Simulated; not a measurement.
# Sr2Au2Mn2, PBE: a self-consistent calculation at fixed positions

Program: an electronic-structure code (development build), plane waves with its own PAW datasets. The cell is a known structure type with other elements put in, then strained and with its atoms displaced. It was generated, and needn't be a real material.

## Input

Lengths are in Å, energies in eV and positions fractional. Keys for the starting density, mixing and convergence are left out.

```yaml
crystal:
  lattice:
    - [2.337002, 3.938179, 0.0996]
    - [-2.228847, 3.875735, 0.186449]
    - [-0.157161, 0.298856, 8.212518]
  atoms:
    - { symbol: Sr, position: [0.348393, 0.321812, 0.253011] }
    - { symbol: Sr, position: [0.653846, 0.676906, 0.728474] }
    - { symbol: Au, position: [0.97134, 0.024693, 0.000362] }
    - { symbol: Au, position: [0.979895, 0.023439, 0.506045] }
    - { symbol: Mn, position: [0.339537, 0.334343, 0.748726] }
    - { symbol: Mn, position: [0.686631, 0.681618, 0.234359] }
kpoints:
  mp_grid: { grid: [5, 5, 3], shift: [0.0, 0.0, 0.5] }
magnetization:
  spin_polarized: false
scf:
  occupations: { method: fermi_dirac }
  lower_state_search: "off"
hamiltonian:
  pseudopotentials: { kind: paw }
  xc: pbe
basis:
  ecutwfc: 420
```

## Result

- Free energy: -41177.2019 eV per cell, -6862.8670 eV per atom (its zero depends on the PAW datasets)
- Energy extrapolated to zero smearing: -41176.8859 eV per cell
- Valence electrons: 88
- k-points at the start of the run: 38
- Spin: not polarised

Electrons near each atom are the smooth valence density's integral over a sphere (radii in Å: Sr 1.40, Au 1.40, Mn 1.40). The spheres may overlap, only waves up to 11 Å⁻¹ are summed, and the values aren't ionic charges.

| Atom | Electrons |
|---|---|
| Sr 1 | 8.28 |
| Sr 2 | 8.29 |
| Au 3 | 17.67 |
| Au 4 | 17.71 |
| Mn 5 | 14.18 |
| Mn 6 | 14.19 |

Long-wave Fourier components of the smooth valence density, as its integral over the cell times exp(-iG·r), in electrons:

| h k l | d, Å | Re | Im |
|---|---|---|---|
| 0 0 1 | 8.191 | -0.06 | 0.62 |
| 0 0 2 | 4.096 | -7.41 | -5.21 |
| 1 0 0 | 3.989 | 10.2 | 5.35 |
| 1 1 0 | 3.898 | 8.97 | 1.88 |
| 0 1 0 | 3.887 | 11.7 | -3.73 |
| 1 1 1 | 3.625 | -9.12 | 3.24 |
| 0 1 1 | 3.612 | 10.3 | -0.19 |
| 1 0 1 | 3.591 | 11.0 | 0.16 |
| 1 0 -1 | 3.582 | -11.0 | 2.44 |
| 1 1 -1 | 3.423 | 8.53 | -2.63 |
| 0 1 -1 | 3.420 | -10.4 | 1.01 |
| 1 1 2 | 2.934 | 36.1 | -0.80 |
| 0 1 2 | 2.925 | 38.5 | -3.13 |
| 1 0 2 | 2.862 | 39.1 | 3.45 |

This state isn't known to be the ground state.
